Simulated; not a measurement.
# PbY, a composed functional: a self-consistent calculation at fixed positions

Program: an electronic-structure code (development build), plane waves with its own PAW datasets. The cell is a known structure type with other elements put in, then strained and with its atoms displaced. It was generated, and needn't be a real material.

## Input

Lengths are in Å, energies in eV and positions fractional. Keys for the starting density, mixing and convergence are left out.

```yaml
crystal:
  lattice:
    - [-0.001759, 2.881642, 2.882089]
    - [2.880992, -0.00053, 2.880861]
    - [2.881379, 2.8808, -0.000917]
  atoms:
    - { symbol: Pb, position: [0.961024, 0.98698, 0.045048] }
    - { symbol: "Y", position: [0.467143, 0.416646, 0.618337] }
kpoints:
  mp_grid: { grid: [5, 5, 5], shift: [0.0, 0.0, 0.0] }
magnetization:
  spin_polarized: false
scf:
  occupations: { method: fermi_dirac }
  lower_state_search: "off"
hamiltonian:
  pseudopotentials: { kind: paw }
  xc:
    exchange: { pbe: { weight: 1.0, kappa: 1.284, mu: 0.218 } }
    correlation: { pbe: { weight: 1.0, beta: 0.0336 } }
basis:
  ecutwfc: 420
```

## Result

- Free energy: -15809.2473 eV per cell, -7904.6237 eV per atom (its zero depends on the PAW datasets)
- Energy extrapolated to zero smearing: -15809.2296 eV per cell
- Valence electrons: 25
- k-points at the start of the run: 63
- Spin: not polarised

Electrons near each atom are the smooth valence density's integral over a sphere (radii in Å: Pb 1.40, Y 1.40). The spheres may overlap, only waves up to 11 Å⁻¹ are summed, and the values aren't ionic charges.

| Atom | Electrons |
|---|---|
| Pb 1 | 12.50 |
| Y 2 | 9.21 |

Long-wave Fourier components of the smooth valence density, as its integral over the cell times exp(-iG·r), in electrons:

| h k l | d, Å | Re | Im |
|---|---|---|---|
| 1 0 0 | 3.329 | 2.30 | 0.81 |
| 0 0 1 | 3.328 | 3.66 | 1.69 |
| 0 1 0 | 3.327 | 3.19 | -2.29 |
| 1 1 1 | 3.326 | 2.41 | 0.44 |
| 0 1 1 | 2.882 | 11.9 | -2.53 |
| 1 1 0 | 2.882 | 10.5 | 5.62 |
| 1 0 1 | 2.881 | 11.5 | -2.81 |
| 1 0 -1 | 2.039 | 5.48 | 4.60 |
| 1 -1 0 | 2.038 | 7.10 | -0.22 |
| 2 1 1 | 2.038 | 7.06 | 1.80 |
| 0 1 -1 | 2.038 | 4.94 | 4.37 |
| 1 1 2 | 2.037 | 6.37 | -3.06 |
| 1 2 1 | 2.037 | 6.89 | 1.99 |
| 1 -1 -1 | 1.738 | 0.97 | 0.51 |

This state isn't known to be the ground state.
